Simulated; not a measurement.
# Si2Tm2Cu2, PBE: a self-consistent calculation at fixed positions

Program: an electronic-structure code (development build), plane waves with its own PAW datasets. The cell matches entry 1542220 of the Crystallography Open Database, at 0.990 times its volume per atom.

## Input

Lengths are in Å, energies in eV and positions fractional. Keys for the starting density, mixing and convergence are left out.

```yaml
crystal:
  lattice:
    - [4.119828, 0.0, 0.0]
    - [-2.059914, 3.567877, 0.0]
    - [0.0, 0.0, 7.147413]
  atoms:
    - { symbol: Si, position: [0.3333, 0.6667, 0.75] }
    - { symbol: Si, position: [0.6666, 0.3333, 0.25] }
    - { symbol: Tm, position: [0.0, 0.0, 0.0] }
    - { symbol: Tm, position: [0.0, 0.0, 0.5] }
    - { symbol: Cu, position: [0.3333, 0.6667, 0.25] }
    - { symbol: Cu, position: [0.6666, 0.3333, 0.75] }
kpoints:
  mp_grid: { grid: [5, 5, 3], shift: [0.0, 0.0, 0.5] }
magnetization:
  spin_polarized: false
scf:
  occupations: { method: fermi_dirac }
  lower_state_search: "off"
hamiltonian:
  pseudopotentials: { kind: paw }
  xc: pbe
basis:
  ecutwfc: 420
```

## Result

- Free energy: -40347.8632 eV per cell, -6724.6439 eV per atom (its zero depends on the PAW datasets)
- Energy extrapolated to zero smearing: -40347.4787 eV per cell
- Valence electrons: 92
- k-points at the start of the run: 18
- Spin: not polarised

Electrons near each atom are the smooth valence density's integral over a sphere (radii in Å: Si 1.40, Tm 1.40, Cu 1.40). The spheres may overlap, only waves up to 11 Å⁻¹ are summed, and the values aren't ionic charges.

| Atom | Electrons |
|---|---|
| Si 1 | 3.57 |
| Si 2 | 3.57 |
| Tm 3 | 20.98 |
| Tm 4 | 20.98 |
| Cu 5 | 18.85 |
| Cu 6 | 18.85 |

Long-wave Fourier components of the smooth valence density, as its integral over the cell times exp(-iG·r), in electrons:

| h k l | d, Å | Re | Im |
|---|---|---|---|
| 0 0 2 | 3.574 | -0.03 | 0.00 |
| 0 1 0 | 3.568 | 17.2 | 0.00 |
| 1 0 0 | 3.568 | 17.2 | -0.01 |
| 1 -1 0 | 3.568 | 17.2 | -0.01 |
| 0 1 1 | 3.192 | 23.6 | 0.00 |
| 0 1 -1 | 3.192 | -23.6 | 0.00 |
| 1 0 1 | 3.192 | -23.6 | -0.01 |
| 1 0 -1 | 3.192 | 23.6 | 0.01 |
| 1 -1 1 | 3.192 | 23.6 | 0.01 |
| 1 -1 -1 | 3.192 | -23.6 | -0.01 |
| 0 1 2 | 2.525 | 42.0 | 0.00 |
| 0 1 -2 | 2.525 | 42.0 | 0.00 |
| 1 0 2 | 2.525 | 42.1 | 0.00 |
| 1 0 -2 | 2.525 | 42.1 | 0.00 |

This state isn't known to be the ground state.
